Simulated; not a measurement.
# Pr3Br3Pt3, a composed functional: a self-consistent calculation at fixed positions

Program: an electronic-structure code (development build), plane waves with its own PAW datasets. The cell is a known structure type with other elements put in, at an estimated volume. It was generated, and needn't be a real material.

## Input

Lengths are in Å, energies in eV and positions fractional. Keys for the starting density, mixing and convergence are left out.

```yaml
crystal:
  lattice:
    - [8.047589, 0.0, 0.0]
    - [-4.023795, 6.969421, 0.0]
    - [0.0, 0.0, 4.414119]
  atoms:
    - { symbol: Pr, position: [0.5862, 0.0, 0.0] }
    - { symbol: Pr, position: [0.4138, 0.4138, 0.0] }
    - { symbol: Pr, position: [0.0, 0.5862, 0.0] }
    - { symbol: Br, position: [0.2391, 0.0, 0.5] }
    - { symbol: Br, position: [0.7609, 0.7609, 0.5] }
    - { symbol: Br, position: [0.0, 0.2391, 0.5] }
    - { symbol: Pt, position: [0.0, 0.0, 0.0] }
    - { symbol: Pt, position: [0.6667, 0.3333, 0.5] }
    - { symbol: Pt, position: [0.3333, 0.6667, 0.5] }
kpoints:
  mp_grid: { grid: [3, 3, 4], shift: [0.0, 0.0, 0.5] }
magnetization:
  spin_polarized: false
scf:
  occupations: { method: gaussian, width: 0.0292 }
  lower_state_search: "off"
hamiltonian:
  pseudopotentials: { kind: paw }
  xc: { exchange: { b88: 0.21, rpbe: 0.79 }, correlation: lda }
basis:
  ecutwfc: 420
```

## Result

- Free energy: -67442.0897 eV per cell, -7493.5655 eV per atom (its zero depends on the PAW datasets)
- Energy extrapolated to zero smearing: -67442.0651 eV per cell
- Valence electrons: 114
- k-points at the start of the run: 8
- Spin: not polarised

Electrons near each atom are the smooth valence density's integral over a sphere (radii in Å: Pr 1.40, Br 1.40, Pt 1.40). The spheres may overlap, only waves up to 11 Å⁻¹ are summed, and the values aren't ionic charges.

| Atom | Electrons |
|---|---|
| Pr 1 | 10.34 |
| Pr 2 | 10.34 |
| Pr 3 | 10.34 |
| Br 4 | 6.10 |
| Br 5 | 6.10 |
| Br 6 | 6.10 |
| Pt 7 | 16.84 |
| Pt 8 | 16.91 |
| Pt 9 | 16.91 |

Long-wave Fourier components of the smooth valence density, as its integral over the cell times exp(-iG·r), in electrons:

| h k l | d, Å | Re | Im |
|---|---|---|---|
| 1 0 0 | 6.969 | -0.96 | 0.00 |
| 0 1 0 | 6.969 | -0.96 | 0.00 |
| 1 -1 0 | 6.969 | -0.97 | 0.00 |
| 0 0 1 | 4.414 | -3.27 | 0.00 |
| 1 1 0 | 4.024 | 27.5 | 6.95 |
| 2 -1 0 | 4.024 | 27.5 | -6.96 |
| 1 -2 0 | 4.024 | 27.5 | 6.96 |
| 0 1 1 | 3.729 | 16.3 | 0.00 |
| 0 1 -1 | 3.729 | 16.3 | 0.00 |
| 1 0 1 | 3.729 | 16.3 | 0.00 |
| 1 0 -1 | 3.729 | 16.3 | 0.00 |
| 1 -1 1 | 3.729 | 16.3 | 0.00 |
| 1 -1 -1 | 3.729 | 16.3 | 0.00 |
| 2 0 0 | 3.485 | 9.49 | 0.00 |

A later search on this cell and these settings reached a state 1.3 meV per atom lower, so the state above isn't the ground state.
